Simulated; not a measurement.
# YbBi2Mg2, PBE: a self-consistent calculation at fixed positions

Program: an electronic-structure code (development build), plane waves with its own PAW datasets. The cell is strained, with displaced atoms. It was generated, and needn't be a real material.

## Input

Lengths are in Å, energies in eV and positions fractional. Keys for the starting density, mixing and convergence are left out.

```yaml
crystal:
  lattice:
    - [2.323698, 4.116991, 0.017776]
    - [-2.384369, 4.152019, 0.01414]
    - [0.005881, 0.029811, 7.684895]
  atoms:
    - { symbol: Yb, position: [0.967992, 0.077274, 0.980512] }
    - { symbol: Bi, position: [0.610508, 0.766819, 0.298017] }
    - { symbol: Bi, position: [0.322689, 0.285781, 0.781979] }
    - { symbol: Mg, position: [0.678484, 0.600369, 0.594346] }
    - { symbol: Mg, position: [0.282197, 0.311665, 0.380478] }
kpoints:
  mp_grid: { grid: [5, 5, 3], shift: [0.5, 0.0, 0.0] }
magnetization:
  spin_polarized: false
scf:
  occupations: { method: fermi_dirac, width: 0.0383 }
  lower_state_search: "off"
hamiltonian:
  pseudopotentials: { kind: paw }
  xc: pbe
basis:
  ecutwfc: 420
```

## Result

- Free energy: -42435.5811 eV per cell, -8487.1162 eV per atom (its zero depends on the PAW datasets)
- Energy extrapolated to zero smearing: -42435.5802 eV per cell
- Valence electrons: 74
- k-points at the start of the run: 38
- Spin: not polarised

Electrons near each atom are the smooth valence density's integral over a sphere (radii in Å: Yb 1.40, Bi 1.40, Mg 1.40). The spheres may overlap, only waves up to 11 Å⁻¹ are summed, and the values aren't ionic charges.

| Atom | Electrons |
|---|---|
| Yb 1 | 22.05 |
| Bi 2 | 13.23 |
| Bi 3 | 13.08 |
| Mg 4 | 9.11 |
| Mg 5 | 9.15 |

Long-wave Fourier components of the smooth valence density, as its integral over the cell times exp(-iG·r), in electrons:

| h k l | d, Å | Re | Im |
|---|---|---|---|
| 0 0 1 | 7.685 | 6.33 | 1.94 |
| 1 1 0 | 4.134 | -5.50 | -9.52 |
| 0 1 0 | 4.117 | 6.22 | -11.4 |
| 1 0 0 | 4.065 | 0.98 | 0.51 |
| 0 0 2 | 3.842 | 4.12 | 14.7 |
| 1 1 1 | 3.652 | 19.1 | 6.22 |
| 0 1 1 | 3.633 | 34.3 | -14.3 |
| 1 1 -1 | 3.629 | 28.1 | -3.75 |
| 0 1 -1 | 3.626 | 10.5 | -9.14 |
| 1 0 1 | 3.601 | 27.6 | 4.09 |
| 1 0 -1 | 3.586 | 18.0 | -4.41 |
| 1 1 2 | 2.825 | 15.7 | -12.8 |
| 0 1 2 | 2.813 | 22.7 | 0.34 |
| 0 1 -2 | 2.806 | 1.65 | -11.3 |

This state isn't known to be the ground state.
